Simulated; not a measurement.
# As4H12, PBE: a self-consistent calculation at fixed positions

Program: an electronic-structure code (development build), plane waves with its own PAW datasets. The cell is strained, with displaced atoms. It was generated, and needn't be a real material.

## Input

Lengths are in Å, energies in eV and positions fractional. Keys for the starting density, mixing and convergence are left out.

```yaml
crystal:
  lattice:
    - [6.078622, -0.014475, -0.092614]
    - [-0.014475, 6.292662, 0.031123]
    - [-0.092614, 0.031123, 6.516206]
  atoms:
    - { symbol: As, position: [0.263757, 0.254756, 0.249528] }
    - { symbol: As, position: [0.25793, 0.758624, 0.762478] }
    - { symbol: As, position: [0.751735, 0.732786, 0.257308] }
    - { symbol: As, position: [0.75467, 0.238008, 0.757827] }
    - { symbol: H, position: [0.177105, 0.499031, 0.008321] }
    - { symbol: H, position: [0.006831, 0.67614, 0.511979] }
    - { symbol: H, position: [0.811184, 0.508251, 0.99167] }
    - { symbol: H, position: [0.01081, 0.334139, 0.496775] }
    - { symbol: H, position: [0.994954, 0.176415, 0.500182] }
    - { symbol: H, position: [0.493988, 0.989136, 0.690746] }
    - { symbol: H, position: [0.001682, 0.81318, 0.492119] }
    - { symbol: H, position: [0.500463, 0.004542, 0.318243] }
    - { symbol: H, position: [0.315634, 0.505259, 0.989149] }
    - { symbol: H, position: [0.491874, 0.996997, 0.174209] }
    - { symbol: H, position: [0.692688, 0.502649, 0.012948] }
    - { symbol: H, position: [0.494681, 0.004943, 0.812284] }
kpoints:
  mp_grid: { grid: [3, 3, 3], shift: [0.5, 0.5, 0.0] }
magnetization:
  spin_polarized: false
scf:
  occupations: { method: fermi_dirac }
  lower_state_search: "off"
hamiltonian:
  pseudopotentials: { kind: paw }
  xc: pbe
basis:
  ecutwfc: 420
```

## Result

- Free energy: -19600.7839 eV per cell, -1225.0490 eV per atom (its zero depends on the PAW datasets)
- Energy extrapolated to zero smearing: -19600.6244 eV per cell
- Valence electrons: 72
- k-points at the start of the run: 14
- Spin: not polarised

Electrons near each atom are the smooth valence density's integral over a sphere (radii in Å: As 1.40, H 0.66). The spheres may overlap, only waves up to 11 Å⁻¹ are summed, and the values aren't ionic charges.

| Atom | Electrons |
|---|---|
| As 1 | 13.56 |
| As 2 | 13.60 |
| As 3 | 13.56 |
| As 4 | 13.55 |
| H 5 | 0.68 |
| H 6 | 0.67 |
| H 7 | 0.78 |
| H 8 | 0.59 |
| H 9 | 0.59 |
| H 10 | 0.73 |
| H 11 | 0.67 |
| H 12 | 0.62 |
| H 13 | 0.68 |
| H 14 | 0.62 |
| H 15 | 0.79 |
| H 16 | 0.73 |

Long-wave Fourier components of the smooth valence density, as its integral over the cell times exp(-iG·r), in electrons:

| h k l | d, Å | Re | Im |
|---|---|---|---|
| 0 0 1 | 6.514 | 1.20 | 0.01 |
| 0 1 0 | 6.292 | -0.23 | 0.10 |
| 1 0 0 | 6.077 | -1.22 | -0.06 |
| 0 1 1 | 4.548 | -2.79 | 3.10 |
| 1 0 -1 | 4.510 | -3.01 | -1.49 |
| 0 1 -1 | 4.504 | -2.48 | -3.49 |
| 1 -1 0 | 4.381 | -3.02 | -1.04 |
| 1 0 1 | 4.380 | -2.83 | -0.24 |
| 1 1 0 | 4.361 | -2.89 | -0.56 |
| 1 -1 -1 | 3.683 | 1.26 | 44.7 |
| 1 1 -1 | 3.648 | 0.98 | -44.4 |
| 1 1 1 | 3.600 | 2.67 | 43.8 |
| 1 -1 1 | 3.589 | -4.90 | -44.0 |
| 0 0 2 | 3.257 | -38.3 | 3.52 |

This state isn't known to be the ground state.
